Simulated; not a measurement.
# NH3, PBE: a self-consistent calculation at fixed positions

Program: an electronic-structure code (development build), plane waves with its own PAW datasets. The system is an isolated atom, molecule or cluster in a periodic box.

## Input

Lengths are in Å, energies in eV and positions fractional. Keys for the starting density, mixing and convergence are left out.

```yaml
crystal:
  lattice:
    - [10.227684, 0.0, 0.0]
    - [0.0, 11.202168, 0.0]
    - [0.0, 0.0, 11.226683]
  atoms:
    - { symbol: "N", position: [0.527727651, 0.518317025, 0.484373207] }
    - { symbol: H, position: [0.515955354, 0.431189065, 0.457661645] }
    - { symbol: H, position: [0.488995052, 0.51674545, 0.569752487] }
    - { symbol: H, position: [0.472272349, 0.568810935, 0.430247513] }
kpoints:
  mp_grid: { grid: [1, 1, 1], shift: [0.0, 0.0, 0.0] }
magnetization:
  spin_polarized: false
scf:
  occupations: { method: fermi_dirac }
  lower_state_search: "off"
hamiltonian:
  pseudopotentials: { kind: paw }
  xc: pbe
basis:
  ecutwfc: 420
```

## Result

- Free energy: -432.6066 eV per cell, -108.1517 eV per atom (its zero depends on the PAW datasets)
- Energy extrapolated to zero smearing: -432.6066 eV per cell
- Valence electrons: 8
- k-points at the start of the run: 1
- Spin: not polarised

Electrons near each atom are the smooth valence density's integral over a sphere (radii in Å: N 1.02, H 0.66). The spheres may overlap, only waves up to 11 Å⁻¹ are summed, and the values aren't ionic charges.

| Atom | Electrons |
|---|---|
| N 1 | 5.42 |
| H 2 | 0.95 |
| H 3 | 0.93 |
| H 4 | 0.98 |

Long-wave Fourier components of the smooth valence density, as its integral over the cell times exp(-iG·r), in electrons:

| h k l | d, Å | Re | Im |
|---|---|---|---|
| 0 0 1 | 11.227 | -7.56 | -0.73 |
| 0 1 0 | 11.202 | -7.56 | 0.71 |
| 1 0 0 | 10.228 | -7.54 | 0.86 |
| 0 1 1 | 7.930 | 7.22 | 0.00 |
| 0 1 -1 | 7.930 | 7.08 | -1.33 |
| 1 0 1 | 7.561 | 7.20 | -0.15 |
| 1 0 -1 | 7.561 | 7.04 | -1.52 |
| 1 1 0 | 7.553 | 7.08 | -1.48 |
| 1 -1 0 | 7.553 | 7.18 | -0.16 |
| 1 1 1 | 6.267 | -6.84 | 0.78 |
| 1 1 -1 | 6.267 | -6.55 | 2.05 |
| 1 -1 1 | 6.267 | -6.80 | -0.43 |
| 1 -1 -1 | 6.267 | -6.78 | 0.80 |
| 0 0 2 | 5.613 | 6.37 | 1.31 |

This state isn't known to be the ground state.
